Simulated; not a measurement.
# BaDy2CoO5, PBE: a self-consistent calculation at fixed positions

Program: an electronic-structure code (development build), plane waves with its own PAW datasets. The cell is a slab in vacuum. It was generated, and needn't be a real material.

## Input

Lengths are in Å, energies in eV and positions fractional. Keys for the starting density, mixing and convergence are left out.

```yaml
crystal:
  lattice:
    - [5.832844, 0.0, 0.0]
    - [-0.002721, 3.765173, 0.0]
    - [0.0, 0.0, 13.519883]
  atoms:
    - { symbol: Ba, position: [0.256718, 0.242636, 0.231063] }
    - { symbol: Dy, position: [0.708222, 0.294838, 0.027866], spin: 5.0 }
    - { symbol: Dy, position: [0.748039, 0.258121, 0.400888], spin: 5.0 }
    - { symbol: Co, position: [0.743278, 0.720581, 0.217376], spin: -3.0 }
    - { symbol: O, position: [0.74879, 0.161683, 0.229967] }
    - { symbol: O, position: [0.486923, 0.779609, 0.338064] }
    - { symbol: O, position: [0.983284, 0.799365, 0.334471] }
    - { symbol: O, position: [0.022219, 0.74052, 0.096403] }
    - { symbol: O, position: [0.536866, 0.796204, 0.068912] }
kpoints:
  mp_grid: { grid: [3, 5, 1], shift: [0.5, 0.5, 0.0] }
magnetization:
  spin_polarized: true
scf:
  occupations: { method: fermi_dirac }
hamiltonian:
  pseudopotentials: { kind: paw }
  xc: pbe
basis:
  ecutwfc: 420
```

## Result

- Free energy: -35127.3120 eV per cell, -3903.0347 eV per atom (its zero depends on the PAW datasets)
- Energy extrapolated to zero smearing: -35127.1061 eV per cell
- Valence electrons: 97
- k-points at the start of the run: 8
- Spin: collinear
- Total spin moment of the cell: about 7.6 μB

Electrons near each atom are the smooth valence density's integral over a sphere (radii in Å: Ba 1.40, Dy 1.40, Co 1.39, O 0.95). The spheres may overlap, only waves up to 11 Å⁻¹ are summed, and the values aren't ionic charges. The spin moments are the program's own, from other spheres that don't overlap.

| Atom | Electrons | Spin moment, μB |
|---|---|---|
| Ba 1 | 7.38 | 0.00 |
| Dy 2 | 17.81 | 4.59 |
| Dy 3 | 17.76 | 4.56 |
| Co 4 | 17.20 | -1.50 |
| O 5 | 5.76 | -0.13 |
| O 6 | 5.54 | -0.02 |
| O 7 | 5.55 | -0.04 |
| O 8 | 5.44 | 0.04 |
| O 9 | 5.60 | 0.02 |

Long-wave Fourier components of the smooth valence density, as the integral over the cell of the density times exp(-iG·r), in electrons:

| h k l | d, Å | Re | Im |
|---|---|---|---|
| 0 0 1 | 13.520 | 12.8 | -62.5 |
| 0 0 2 | 6.760 | -4.94 | 1.49 |
| 1 0 0 | 5.833 | -5.48 | 47.8 |
| 1 0 1 | 5.356 | 21.9 | 6.60 |
| 1 0 -1 | 5.356 | -30.8 | 4.85 |
| 0 0 3 | 4.507 | 17.1 | -12.0 |
| 1 0 2 | 4.416 | -8.38 | 7.00 |
| 1 0 -2 | 4.416 | -1.05 | 6.33 |
| 0 1 0 | 3.765 | -0.70 | -3.62 |
| 0 1 1 | 3.627 | 3.24 | 1.46 |
| 0 1 -1 | 3.627 | -10.5 | 5.03 |
| 1 0 3 | 3.566 | 4.17 | 10.1 |
| 1 0 -3 | 3.566 | -14.8 | 7.09 |
| 0 0 4 | 3.380 | 6.60 | -2.76 |

This state isn't known to be the ground state. An open f shell has many self-consistent states, and a run often ends in a higher one.
